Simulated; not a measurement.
# Cr2P4Ag2, PBE: a self-consistent calculation at fixed positions

Program: an electronic-structure code (development build), plane waves with its own PAW datasets. The cell is a known structure type with other elements put in, then strained and with its atoms displaced. It was generated, and needn't be a real material.

## Input

Lengths are in Å, energies in eV and positions fractional. Keys for the starting density, mixing and convergence are left out.

```yaml
crystal:
  lattice:
    - [3.679455, 0.009555, -0.01364]
    - [0.009555, 3.718556, 0.010698]
    - [-0.033431, 0.026219, 9.406919]
  atoms:
    - { symbol: Cr, position: [0.246901, 0.251213, 0.264929] }
    - { symbol: Cr, position: [0.753545, 0.747659, 0.736976] }
    - { symbol: P, position: [0.230769, 0.267001, 0.81961] }
    - { symbol: P, position: [0.741075, 0.728249, 0.184203] }
    - { symbol: Ag, position: [0.746613, 0.246458, 0.001309] }
    - { symbol: Ag, position: [0.237388, 0.738901, 0.00559] }
    - { symbol: P, position: [0.745247, 0.26673, 0.493636] }
    - { symbol: P, position: [0.268981, 0.751972, 0.499338] }
kpoints:
  mp_grid: { grid: [5, 5, 2], shift: [0.5, 0.0, 0.5] }
magnetization:
  spin_polarized: false
scf:
  occupations: { method: fermi_dirac, width: 0.0457 }
  lower_state_search: "off"
hamiltonian:
  pseudopotentials: { kind: paw }
  xc: pbe
basis:
  ecutwfc: 420
```

## Result

- Free energy: -24954.2706 eV per cell, -3119.2838 eV per atom (its zero depends on the PAW datasets)
- Energy extrapolated to zero smearing: -24954.2174 eV per cell
- Valence electrons: 86
- k-points at the start of the run: 25
- Spin: not polarised

Electrons near each atom are the smooth valence density's integral over a sphere (radii in Å: Cr 1.40, P 1.39, Ag 1.40). The spheres may overlap, only waves up to 11 Å⁻¹ are summed, and the values aren't ionic charges.

| Atom | Electrons |
|---|---|
| Cr 1 | 12.99 |
| Cr 2 | 12.94 |
| P 3 | 4.61 |
| P 4 | 4.64 |
| Ag 5 | 18.52 |
| Ag 6 | 18.53 |
| P 7 | 4.29 |
| P 8 | 4.29 |

Long-wave Fourier components of the smooth valence density, as its integral over the cell times exp(-iG·r), in electrons:

| h k l | d, Å | Re | Im |
|---|---|---|---|
| 0 0 1 | 9.407 | 28.6 | -1.01 |
| 0 0 2 | 4.703 | 10.8 | -0.70 |
| 0 1 0 | 3.719 | -1.80 | -0.04 |
| 1 0 0 | 3.679 | 1.08 | 0.06 |
| 0 1 1 | 3.465 | -16.5 | 0.05 |
| 0 1 -1 | 3.451 | 15.1 | -0.01 |
| 1 0 -1 | 3.435 | 17.5 | -0.27 |
| 1 0 1 | 3.418 | -15.2 | 0.50 |
| 0 0 3 | 3.135 | 23.5 | -1.89 |
| 0 1 2 | 2.925 | 6.19 | -0.04 |
| 0 1 -2 | 2.909 | -6.60 | -0.22 |
| 1 0 -2 | 2.908 | -4.81 | -0.18 |
| 1 0 2 | 2.888 | 4.80 | 0.13 |
| 1 1 0 | 2.622 | 5.54 | 1.64 |

This state isn't known to be the ground state.
